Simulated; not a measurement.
# Fe2Br2O2, HSE06: a self-consistent calculation at fixed positions

Program: an electronic-structure code (development build), plane waves with its own PAW datasets. The cell is a known structure type with other elements put in, then strained and with its atoms displaced. It was generated, and needn't be a real material.

## Input

Lengths are in Å, energies in eV and positions fractional. Keys for the starting density, mixing and convergence are left out.

```yaml
crystal:
  lattice:
    - [3.918183, 0.066627, -0.033062]
    - [0.139547, 8.053431, -0.179543]
    - [-0.028881, -0.074883, 3.604592]
  atoms:
    - { symbol: Fe, position: [0.207025, 0.119264, 0.774992], spin: 4.0 }
    - { symbol: Fe, position: [0.771421, 0.880225, 0.244739], spin: -4.0 }
    - { symbol: Br, position: [0.302299, 0.305623, 0.235805] }
    - { symbol: Br, position: [0.761301, 0.679898, 0.783111] }
    - { symbol: O, position: [0.216588, 0.970567, 0.222708] }
    - { symbol: O, position: [0.689842, 0.071629, 0.70844] }
kpoints:
  mp_grid: { grid: [5, 3, 5], shift: [0, 0, 0] }
magnetization:
  spin_polarized: true
scf:
  occupations: { method: fermi_dirac }
hamiltonian:
  pseudopotentials: { kind: paw }
  xc: hse06
basis:
  ecutwfc: 420
```

## Result

- Free energy: -15663.4377 eV per cell, -2610.5730 eV per atom (its zero depends on the PAW datasets)
- Energy extrapolated to zero smearing: -15663.4377 eV per cell
- Valence electrons: 58
- k-points at the start of the run: 38
- Spin: collinear
- Total spin moment of the cell: about 0.0 μB

Electrons near each atom are the smooth valence density's integral over a sphere (radii in Å: Fe 1.40, Br 1.40, O 0.95). The spheres may overlap, only waves up to 11 Å⁻¹ are summed, and the values aren't ionic charges. The spin moments are the program's own, from other spheres that don't overlap.

| Atom | Electrons | Spin moment, μB |
|---|---|---|
| Fe 1 | 15.55 | 3.87 |
| Fe 2 | 15.26 | -3.82 |
| Br 3 | 6.27 | 0.15 |
| Br 4 | 6.21 | -0.15 |
| O 5 | 5.70 | -0.10 |
| O 6 | 5.67 | 0.04 |

Long-wave Fourier components of the smooth valence density, as its integral over the cell times exp(-iG·r), in electrons:

| h k l | d, Å | Re | Im |
|---|---|---|---|
| 0 1 0 | 8.044 | 28.0 | -1.71 |
| 0 2 0 | 4.022 | 3.74 | -2.71 |
| 1 0 0 | 3.916 | 3.17 | 0.28 |
| 0 0 1 | 3.602 | 3.08 | -0.32 |
| 1 1 0 | 3.569 | -16.7 | 0.55 |
| 1 -1 0 | 3.475 | 22.7 | -1.94 |
| 0 1 -1 | 3.341 | -11.6 | 0.85 |
| 0 1 1 | 3.236 | 13.4 | -0.69 |
| 1 2 0 | 2.854 | -12.2 | -1.73 |
| 1 -2 0 | 2.760 | 13.5 | -0.85 |
| 0 2 -1 | 2.742 | -29.4 | 0.57 |
| 0 3 0 | 2.682 | -4.68 | -1.40 |
| 1 0 -1 | 2.671 | -7.15 | -2.50 |
| 1 0 1 | 2.631 | 9.22 | -2.85 |

This state isn't known to be the ground state. A hybrid can settle in a wrong state on a partly filled d or f shell, so these values are doubtful.
